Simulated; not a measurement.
# TbO2, r2SCAN +U with spin-orbit coupling: a self-consistent calculation at fixed positions

Program: an electronic-structure code (development build), plane waves with its own PAW datasets. The cell is a known structure type with other elements put in, at an estimated volume, with no exact symmetry. It was generated, and needn't be a real material.

## Input

Lengths are in Å, energies in eV and positions fractional. Keys for the starting density, mixing and convergence are left out.

```yaml
crystal:
  lattice:
    - [0.0, 2.60085616, 2.60085616]
    - [2.60085616, 0.0, 2.60085616]
    - [2.60085616, 2.60085616, 0.0]
  atoms:
    - { symbol: Tb, position: [0.003851132, 0.986773221, 0.980790322] }
    - { symbol: O, position: [0.25954675, 0.232278915, 0.257792759] }
    - { symbol: O, position: [0.752410968, 0.72103307, 0.751254596] }
kpoints:
  mp_grid: { grid: [6, 6, 6], shift: [0.0, 0.0, 0.0] }
magnetization:
  noncollinear: true
  spin_orbit: true
scf:
  occupations: { method: fermi_dirac }
hamiltonian:
  pseudopotentials: { kind: paw_fr }
  xc: r2scan
  hubbard:
    projectors: all-electron-ortho-atomic
    sites: [{ species: Tb, l: f, u_eff: 2.65 }]
basis:
  ecutwfc: 500
```

## Result

- Free energy: -11071.7168 eV per cell, -3690.5723 eV per atom (its zero depends on the PAW datasets)
- Energy extrapolated to zero smearing: -11071.6541 eV per cell
- Valence electrons: 31
- k-points at the start of the run: 112
- Spin: spinor wavefunctions, with every site's spin moment under 0.01 μB

Electrons near each atom are the smooth valence density's integral over a sphere (radii in Å: Tb 1.40, O 0.95). The spheres may overlap, only waves up to 11 Å⁻¹ are summed, and the values aren't ionic charges.

| Atom | Electrons |
|---|---|
| Tb 1 | 17.08 |
| O 2 | 5.72 |
| O 3 | 5.72 |

Eigenvalues of the Hubbard occupation matrices (spin and orbital together):

- Tb 1 4f: 0.02 0.02 0.03 0.03 0.07 0.07 0.93 0.93 0.98 0.98 0.99 0.99 0.99 0.99

Long-wave Fourier components of the smooth valence density, as its integral over the cell times exp(-iG·r), in electrons:

| h k l | d, Å | Re | Im |
|---|---|---|---|
| 0 0 1 | 3.003 | 11.3 | 1.39 |
| 0 1 0 | 3.003 | 11.2 | 0.91 |
| 1 0 0 | 3.003 | 11.3 | -0.27 |
| 1 1 1 | 3.003 | 12.1 | 2.12 |
| 0 1 1 | 2.601 | 1.91 | 1.11 |
| 1 0 1 | 2.601 | 2.03 | 1.53 |
| 1 1 0 | 2.601 | 2.06 | -0.29 |
| 1 2 1 | 1.839 | 11.6 | 2.93 |
| 2 1 1 | 1.839 | 11.9 | 1.26 |
| 0 1 -1 | 1.839 | 12.0 | 0.70 |
| 1 0 -1 | 1.839 | 12.0 | -1.00 |
| 1 1 2 | 1.839 | 11.7 | 2.26 |
| 1 -1 0 | 1.839 | 11.9 | -1.69 |
| 0 1 2 | 1.568 | 5.06 | 1.61 |

A later search on this cell and these settings reached a state 2261 meV per atom lower, so the state above isn't the ground state. An open f shell has many self-consistent states, and a run often ends in a higher one.
